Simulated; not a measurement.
# O4Ir, PBE: a self-consistent calculation at fixed positions

Program: an electronic-structure code (development build), plane waves with its own PAW datasets. The cell is a known structure type with other elements put in, then strained and with its atoms displaced. It was generated, and needn't be a real material.

## Input

Lengths are in Å, energies in eV and positions fractional. Keys for the starting density, mixing and convergence are left out.

```yaml
crystal:
  lattice:
    - [0.039886, 4.555837, -0.006198]
    - [4.425137, -2.239709, -4.4e-05]
    - [2.28479, 0.02537, -4.286406]
  atoms:
    - { symbol: O, position: [0.339528, 0.258612, 0.06687] }
    - { symbol: O, position: [0.081196, 0.742409, 0.935343] }
    - { symbol: O, position: [0.895528, 0.22441, 0.685478] }
    - { symbol: O, position: [0.661751, 0.779383, 0.304903] }
    - { symbol: Ir, position: [0.995498, 0.995388, 0.002156] }
kpoints:
  mp_grid: { grid: [5, 5, 4], shift: [0.0, 0.0, 0.5] }
magnetization:
  spin_polarized: false
scf:
  occupations: { method: fermi_dirac }
  lower_state_search: "off"
hamiltonian:
  pseudopotentials: { kind: paw }
  xc: pbe
basis:
  ecutwfc: 420
```

## Result

- Free energy: -14196.0069 eV per cell, -2839.2014 eV per atom (its zero depends on the PAW datasets)
- Energy extrapolated to zero smearing: -14195.9247 eV per cell
- Valence electrons: 41
- k-points at the start of the run: 50
- Spin: not polarised

Electrons near each atom are the smooth valence density's integral over a sphere (radii in Å: O 0.95, Ir 1.40). The spheres may overlap, only waves up to 11 Å⁻¹ are summed, and the values aren't ionic charges.

| Atom | Electrons |
|---|---|
| O 1 | 5.74 |
| O 2 | 5.86 |
| O 3 | 5.70 |
| O 4 | 5.73 |
| Ir 5 | 18.69 |

Long-wave Fourier components of the smooth valence density, as the integral over the cell of the density times exp(-iG·r), in electrons:

| h k l | d, Å | Re | Im |
|---|---|---|---|
| 0 0 1 | 4.285 | 17.9 | -0.34 |
| 0 1 1 | 3.970 | 15.9 | 0.37 |
| 1 0 0 | 3.963 | 14.8 | 0.98 |
| 0 1 0 | 3.921 | 12.9 | 0.30 |
| 1 -1 0 | 3.915 | 14.7 | 1.12 |
| 1 0 1 | 3.337 | 11.7 | 0.33 |
| 1 -1 -1 | 3.298 | 11.7 | -0.33 |
| 1 0 -1 | 2.613 | 8.69 | -13.8 |
| 1 -1 1 | 2.604 | 9.11 | -14.0 |
| 1 1 1 | 2.482 | 7.31 | 14.8 |
| 1 -2 -1 | 2.443 | 7.23 | 14.1 |
| 0 1 2 | 2.420 | -3.88 | -0.16 |
| 0 1 -1 | 2.386 | 2.89 | 0.65 |
| 1 1 0 | 2.281 | 4.95 | 1.94 |

This state isn't known to be the ground state.
